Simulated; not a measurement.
# K2O8S2, r2SCAN: a self-consistent calculation at fixed positions

Program: an electronic-structure code (development build), plane waves with its own PAW datasets. The cell is strained, with displaced atoms. It was generated, and needn't be a real material.

## Input

Lengths are in Å, energies in eV and positions fractional. Keys for the starting density, mixing and convergence are left out.

```yaml
crystal:
  lattice:
    - [5.135344, -0.004049, 0.030927]
    - [-1.505537, 6.56607, -0.04151]
    - [0.016402, -1.61287, 5.228842]
  atoms:
    - { symbol: K, position: [0.17637, 0.783434, 0.488575] }
    - { symbol: K, position: [0.804842, 0.19557, 0.522694] }
    - { symbol: O, position: [0.095547, 0.069291, 0.066227] }
    - { symbol: O, position: [0.934664, 0.908355, 0.965139] }
    - { symbol: O, position: [0.32845, 0.220557, 0.677158] }
    - { symbol: O, position: [0.688261, 0.766504, 0.281296] }
    - { symbol: O, position: [0.545115, 0.248185, 0.075029] }
    - { symbol: O, position: [0.486875, 0.752296, 0.911261] }
    - { symbol: O, position: [0.226685, 0.453158, 0.098097] }
    - { symbol: O, position: [0.779084, 0.524611, 0.893729] }
    - { symbol: S, position: [0.253529, 0.256858, 0.018005] }
    - { symbol: S, position: [0.734507, 0.755136, 0.995974] }
kpoints:
  mp_grid: { grid: [4, 3, 4], shift: [0.0, 0.0, 0.5] }
magnetization:
  spin_polarized: false
scf:
  occupations: { method: fermi_dirac }
  lower_state_search: "off"
hamiltonian:
  pseudopotentials: { kind: paw }
  xc: r2scan
basis:
  ecutwfc: 500
```

## Result

- Free energy: -9429.7626 eV per cell, -785.8135 eV per atom (its zero depends on the PAW datasets)
- Energy extrapolated to zero smearing: -9429.7626 eV per cell
- Valence electrons: 78
- k-points at the start of the run: 24
- Spin: not polarised

Electrons near each atom are the smooth valence density's integral over a sphere (radii in Å: K 1.40, O 0.95, S 1.32). The spheres may overlap, only waves up to 11 Å⁻¹ are summed, and the values aren't ionic charges.

| Atom | Electrons |
|---|---|
| K 1 | 7.84 |
| K 2 | 7.87 |
| O 3 | 6.60 |
| O 4 | 6.76 |
| O 5 | 5.56 |
| O 6 | 5.87 |
| O 7 | 5.81 |
| O 8 | 6.14 |
| O 9 | 6.16 |
| O 10 | 5.81 |
| S 11 | 9.94 |
| S 12 | 11.04 |

Long-wave Fourier components of the smooth valence density, as its integral over the cell times exp(-iG·r), in electrons:

| h k l | d, Å | Re | Im |
|---|---|---|---|
| 0 1 0 | 6.264 | 4.24 | 0.21 |
| 0 0 1 | 5.221 | 19.0 | -0.58 |
| 1 0 0 | 4.995 | 0.19 | 0.82 |
| 0 1 -1 | 4.775 | -6.99 | 1.76 |
| 1 -1 0 | 4.439 | 14.5 | -1.93 |
| 1 0 -1 | 3.725 | -3.63 | 2.09 |
| 1 -1 1 | 3.681 | 25.3 | -2.56 |
| 1 1 0 | 3.527 | -1.29 | 0.96 |
| 0 1 1 | 3.525 | -1.13 | 0.24 |
| 1 0 1 | 3.504 | -2.36 | -0.12 |
| 1 1 -1 | 3.260 | -15.0 | -1.94 |
| 1 -1 -1 | 3.146 | 12.5 | 2.02 |
| 0 2 0 | 3.132 | -18.9 | 0.24 |
| 0 2 -1 | 3.131 | 6.55 | 3.93 |

This state isn't known to be the ground state.
